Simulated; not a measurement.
# Sc3Li2F2, a composed functional: a self-consistent calculation at fixed positions

Program: an electronic-structure code (development build), plane waves with its own PAW datasets. The cell is a stack of two films. It was generated, and needn't be a real material.

## Input

Lengths are in Å, energies in eV and positions fractional. Keys for the starting density, mixing and convergence are left out.

```yaml
crystal:
  lattice:
    - [3.05404, -0.040521, 0.038907]
    - [-0.847872, 2.849979, 0.018853]
    - [0.168948, 0.136384, 12.999373]
  atoms:
    - { symbol: Sc, position: [0.030055, 0.827383, 0.105506] }
    - { symbol: Sc, position: [0.709333, 0.159129, 0.31534] }
    - { symbol: Sc, position: [0.362053, 0.508324, 0.52666] }
    - { symbol: Li, position: [0.932469, 0.77783, 0.738026] }
    - { symbol: Li, position: [0.426383, 0.283734, 0.883359] }
    - { symbol: F, position: [0.434379, 0.276622, 0.73695] }
    - { symbol: F, position: [0.938925, 0.782629, 0.883489] }
kpoints:
  mp_grid: { grid: [6, 6, 2], shift: [0.0, 0.5, 0.0] }
magnetization:
  spin_polarized: false
scf:
  occupations: { method: fermi_dirac }
  lower_state_search: "off"
hamiltonian:
  pseudopotentials: { kind: paw }
  xc: { exchange: { pbe: 0.23, rpbe: 0.77 }, correlation: pbe }
basis:
  ecutwfc: 420
```

## Result

- Free energy: -8451.6779 eV per cell, -1207.3826 eV per atom (its zero depends on the PAW datasets)
- Energy extrapolated to zero smearing: -8451.5735 eV per cell
- Valence electrons: 53
- k-points at the start of the run: 36
- Spin: not polarised

Electrons near each atom are the smooth valence density's integral over a sphere (radii in Å: Sc 1.40, Li 1.40, F 0.96). The spheres may overlap, only waves up to 11 Å⁻¹ are summed, and the values aren't ionic charges.

| Atom | Electrons |
|---|---|
| Sc 1 | 9.51 |
| Sc 2 | 9.53 |
| Sc 3 | 9.51 |
| Li 4 | 4.11 |
| Li 5 | 4.08 |
| F 6 | 6.76 |
| F 7 | 6.76 |

Long-wave Fourier components of the smooth valence density, as its integral over the cell times exp(-iG·r), in electrons:

| h k l | d, Å | Re | Im |
|---|---|---|---|
| 0 0 1 | 12.994 | 0.17 | 1.82 |
| 0 0 2 | 6.497 | -3.37 | 2.37 |
| 0 0 3 | 4.331 | -5.92 | -2.24 |
| 0 0 4 | 3.248 | -1.36 | -10.0 |
| 1 0 0 | 2.915 | 0.60 | -0.05 |
| 1 0 1 | 2.863 | 17.7 | -1.55 |
| 0 1 0 | 2.838 | 0.19 | 0.52 |
| 1 0 -1 | 2.825 | 5.77 | 6.11 |
| 0 1 1 | 2.785 | 6.94 | 2.93 |
| 0 1 -1 | 2.760 | 7.34 | 14.0 |
| 1 0 2 | 2.690 | -5.53 | -8.12 |
| 1 0 -2 | 2.629 | 9.92 | -5.00 |
| 0 1 2 | 2.621 | -1.65 | 10.5 |
| 0 0 5 | 2.599 | -22.7 | 10.5 |

This state isn't known to be the ground state.
